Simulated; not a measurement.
# K2MnSe2O6, r2SCAN +U: a self-consistent calculation at fixed positions

Program: an electronic-structure code (development build), plane waves with its own PAW datasets. The cell is strained, with displaced atoms. It was generated, and needn't be a real material.

## Input

Lengths are in Å, energies in eV and positions fractional. Keys for the starting density, mixing and convergence are left out.

```yaml
crystal:
  lattice:
    - [2.837505, 4.900938, 0.00152]
    - [-2.805909, 4.882696, 0.028397]
    - [-0.040315, -3.242071, 6.314419]
  atoms:
    - { symbol: K, position: [0.204334, 0.194689, 0.586141] }
    - { symbol: K, position: [0.805045, 0.80696, 0.421155] }
    - { symbol: Mn, position: [0.011439, 0.996802, 0.010343] }
    - { symbol: Se, position: [0.627261, 0.642928, 0.883481] }
    - { symbol: Se, position: [0.374099, 0.372111, 0.117173] }
    - { symbol: O, position: [0.763662, 0.270719, 0.76948] }
    - { symbol: O, position: [0.752524, 0.751536, 0.771224] }
    - { symbol: O, position: [0.282299, 0.748018, 0.764944] }
    - { symbol: O, position: [0.250464, 0.733545, 0.226927] }
    - { symbol: O, position: [0.723126, 0.257622, 0.220917] }
    - { symbol: O, position: [0.25649, 0.247736, 0.234102] }
kpoints:
  mp_grid: { grid: [4, 4, 3], shift: [0.5, 0.0, 0.0] }
magnetization:
  spin_polarized: false
scf:
  occupations: { method: fermi_dirac, width: 0.0765 }
  lower_state_search: "off"
hamiltonian:
  pseudopotentials: { kind: paw }
  xc: r2scan
  hubbard:
    projectors: all-electron-ortho-atomic
    sites: [{ species: Mn, l: d, u_eff: 3.66 }]
total_charge: 1
basis:
  ecutwfc: 500
```

## Result

- Free energy: -21358.3573 eV per cell, -1941.6688 eV per atom (its zero depends on the PAW datasets)
- Energy extrapolated to zero smearing: -21358.3571 eV per cell
- Valence electrons: 100
- k-points at the start of the run: 24
- Spin: not polarised

Electrons near each atom are the smooth valence density's integral over a sphere (radii in Å: K 1.40, Mn 1.40, Se 1.40, O 0.95). The spheres may overlap, only waves up to 11 Å⁻¹ are summed, and the values aren't ionic charges.

| Atom | Electrons |
|---|---|
| K 1 | 7.81 |
| K 2 | 7.81 |
| Mn 3 | 13.73 |
| Se 4 | 16.75 |
| Se 5 | 16.66 |
| O 6 | 5.63 |
| O 7 | 5.76 |
| O 8 | 5.75 |
| O 9 | 5.70 |
| O 10 | 5.76 |
| O 11 | 5.70 |

Eigenvalues of the Hubbard occupation matrices (for one spin):

- Mn 3 3d: 0.10 0.20 0.24 0.99 1.00

Long-wave Fourier components of the smooth valence density, as its integral over the cell times exp(-iG·r), in electrons:

| h k l | d, Å | Re | Im |
|---|---|---|---|
| 0 0 1 | 6.324 | 25.5 | -0.49 |
| 1 0 0 | 4.740 | -3.40 | -0.89 |
| 0 1 0 | 4.734 | -1.62 | 1.03 |
| 1 1 -1 | 4.730 | -3.17 | 1.03 |
| 1 0 -1 | 4.364 | 11.6 | -0.07 |
| 1 1 0 | 4.359 | 10.0 | -0.87 |
| 0 1 -1 | 4.316 | 12.5 | 0.65 |
| 0 1 1 | 3.419 | -19.6 | 0.43 |
| 1 0 1 | 3.400 | -19.5 | -0.46 |
| 1 1 -2 | 3.395 | -19.9 | 3.96 |
| 0 0 2 | 3.162 | -8.52 | -2.29 |
| 1 0 -2 | 3.008 | 36.6 | 0.69 |
| 1 1 1 | 3.007 | 36.8 | -2.49 |
| 0 1 -2 | 2.978 | 37.2 | 1.14 |

This state isn't known to be the ground state.
